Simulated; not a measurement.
# O6HfNa2H6, PBE: a self-consistent calculation at fixed positions

Program: an electronic-structure code (development build), plane waves with its own PAW datasets. The cell is a slab in vacuum. It was generated, and needn't be a real material.

## Input

Lengths are in Å, energies in eV and positions fractional. Keys for the starting density, mixing and convergence are left out.

```yaml
crystal:
  lattice:
    - [5.940015, 0.0, 0.0]
    - [2.606473, -5.095208, 0.0]
    - [0.0, 0.0, 21.43405126]
  atoms:
    - { symbol: O, position: [0.600392, 0.308729, 0.40668864] }
    - { symbol: O, position: [0.561869, 0.09922, 0.57544453] }
    - { symbol: O, position: [0.039842, 0.727923, 0.50281156] }
    - { symbol: O, position: [0.533826, 0.801807, 0.46759304] }
    - { symbol: O, position: [0.910361, 0.325557, 0.5354339] }
    - { symbol: O, position: [0.441505, 0.691683, 0.60343475] }
    - { symbol: Hf, position: [0.747612, 0.706901, 0.55014603] }
    - { symbol: Na, position: [0.849754, 0.841736, 0.39656526] }
    - { symbol: Na, position: [0.290552, 0.291204, 0.47644529] }
    - { symbol: H, position: [0.709509, 0.415279, 0.42321283] }
    - { symbol: H, position: [0.64966, 0.206977, 0.58554037] }
    - { symbol: H, position: [0.143465, 0.810431, 0.52570082] }
    - { symbol: H, position: [0.4705, 0.707797, 0.4478825] }
    - { symbol: H, position: [0.794729, 0.256776, 0.51823985] }
    - { symbol: H, position: [0.331091, 0.635986, 0.58628817] }
kpoints:
  mp_grid: { grid: [4, 4, 1], shift: [0.5, 0.5, 0.0] }
magnetization:
  spin_polarized: false
scf:
  occupations: { method: fermi_dirac }
  lower_state_search: "off"
hamiltonian:
  pseudopotentials: { kind: paw }
  xc: pbe
efield:
  axis: 3
  dipole_correction: true
  amplitude: 0.07
basis:
  ecutwfc: 420
```

## Result

- Free energy: -22199.0306 eV per cell, -1479.9354 eV per atom (its zero depends on the PAW datasets)
- Energy extrapolated to zero smearing: -22199.0306 eV per cell
- Valence electrons: 86
- k-points at the start of the run: 8
- Spin: not polarised

Electrons near each atom are the smooth valence density's integral over a sphere (radii in Å: O 0.95, Hf 1.40, Na 1.40, H 0.66). The spheres may overlap, only waves up to 11 Å⁻¹ are summed, and the values aren't ionic charges.

| Atom | Electrons |
|---|---|
| O 1 | 5.60 |
| O 2 | 5.82 |
| O 3 | 5.81 |
| O 4 | 5.93 |
| O 5 | 5.87 |
| O 6 | 5.84 |
| Hf 7 | 24.25 |
| Na 8 | 8.19 |
| Na 9 | 8.30 |
| H 10 | 0.76 |
| H 11 | 0.98 |
| H 12 | 0.85 |
| H 13 | 1.28 |
| H 14 | 0.95 |
| H 15 | 1.18 |

Long-wave Fourier components of the smooth valence density, as its integral over the cell times exp(-iG·r), in electrons:

| h k l | d, Å | Re | Im |
|---|---|---|---|
| 0 0 1 | 21.434 | -78.5 | 5.11 |
| 0 0 2 | 10.717 | 58.7 | -10.1 |
| 0 0 3 | 7.145 | -33.1 | 14.6 |
| 0 0 4 | 5.359 | 9.48 | -17.9 |
| 1 0 0 | 5.288 | -9.62 | 27.7 |
| 1 0 1 | 5.134 | 5.85 | -28.0 |
| 1 0 -1 | 5.134 | 9.61 | -21.3 |
| 0 1 0 | 5.095 | -5.40 | 22.4 |
| 1 1 0 | 4.971 | -22.9 | 3.18 |
| 0 1 1 | 4.957 | -0.61 | -22.9 |
| 0 1 -1 | 4.957 | 11.6 | -17.6 |
| 1 1 1 | 4.842 | 30.9 | -6.42 |
| 1 1 -1 | 4.842 | 14.4 | 2.30 |
| 1 0 2 | 4.742 | 2.71 | 21.1 |

This state isn't known to be the ground state.
